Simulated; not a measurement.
# Ge4As8, a composed functional: a self-consistent calculation at fixed positions

Program: an electronic-structure code (development build), plane waves with its own PAW datasets. The cell is a known structure type with other elements put in, at an estimated volume. It was generated, and needn't be a real material.

## Input

Lengths are in Å, energies in eV and positions fractional. Keys for the starting density, mixing and convergence are left out.

```yaml
crystal:
  lattice:
    - [6.165962, 0.0, 0.0]
    - [0.0, 6.165962, 0.0]
    - [0.0, 0.0, 6.165962]
  atoms:
    - { symbol: Ge, position: [0.0, 0.0, 0.0] }
    - { symbol: Ge, position: [0.5, 0.0, 0.5] }
    - { symbol: Ge, position: [0.5, 0.5, 0.0] }
    - { symbol: Ge, position: [0.0, 0.5, 0.5] }
    - { symbol: As, position: [0.3842, 0.3842, 0.3842] }
    - { symbol: As, position: [0.1158, 0.6158, 0.8842] }
    - { symbol: As, position: [0.8842, 0.1158, 0.6158] }
    - { symbol: As, position: [0.6158, 0.8842, 0.1158] }
    - { symbol: As, position: [0.6158, 0.6158, 0.6158] }
    - { symbol: As, position: [0.8842, 0.3842, 0.1158] }
    - { symbol: As, position: [0.1158, 0.8842, 0.3842] }
    - { symbol: As, position: [0.3842, 0.1158, 0.8842] }
kpoints:
  mp_grid: { grid: [3, 3, 3], shift: [0.0, 0.0, 0.0] }
magnetization:
  spin_polarized: false
scf:
  occupations: { method: fermi_dirac }
  lower_state_search: "off"
hamiltonian:
  pseudopotentials: { kind: paw }
  xc: { exchange: { pbe: 0.36, b88: 0.64 }, correlation: lyp }
basis:
  ecutwfc: 420
```

## Result

- Free energy: -56105.6819 eV per cell, -4675.4735 eV per atom (its zero depends on the PAW datasets)
- Energy extrapolated to zero smearing: -56105.6387 eV per cell
- Valence electrons: 176
- k-points at the start of the run: 4
- Spin: not polarised

Electrons near each atom are the smooth valence density's integral over a sphere (radii in Å: Ge 1.40, As 1.40). The spheres may overlap, only waves up to 11 Å⁻¹ are summed, and the values aren't ionic charges.

| Atom | Electrons |
|---|---|
| Ge 1 | 13.13 |
| Ge 2 | 13.13 |
| Ge 3 | 13.13 |
| Ge 4 | 13.13 |
| As 5 | 14.14 |
| As 6 | 14.14 |
| As 7 | 14.14 |
| As 8 | 14.14 |
| As 9 | 14.14 |
| As 10 | 14.14 |
| As 11 | 14.14 |
| As 12 | 14.14 |

Long-wave Fourier components of the smooth valence density, as its integral over the cell times exp(-iG·r), in electrons:

| h k l | d, Å | Re | Im |
|---|---|---|---|
| 1 1 1 | 3.560 | 5.17 | 0.00 |
| 1 1 -1 | 3.560 | 5.17 | 0.00 |
| 1 -1 1 | 3.560 | 5.17 | 0.00 |
| 1 -1 -1 | 3.560 | 5.17 | 0.00 |
| 0 0 2 | 3.083 | 48.8 | 0.00 |
| 0 2 0 | 3.083 | 48.8 | 0.00 |
| 2 0 0 | 3.083 | 48.8 | 0.00 |
| 0 2 1 | 2.757 | 50.3 | 0.00 |
| 0 2 -1 | 2.757 | -50.3 | 0.00 |
| 1 0 2 | 2.757 | 50.3 | 0.00 |
| 1 0 -2 | 2.757 | -50.3 | 0.00 |
| 2 1 0 | 2.757 | 50.3 | 0.00 |
| 2 -1 0 | 2.757 | -50.3 | 0.00 |
| 1 1 2 | 2.517 | -35.0 | 0.00 |

This state isn't known to be the ground state.
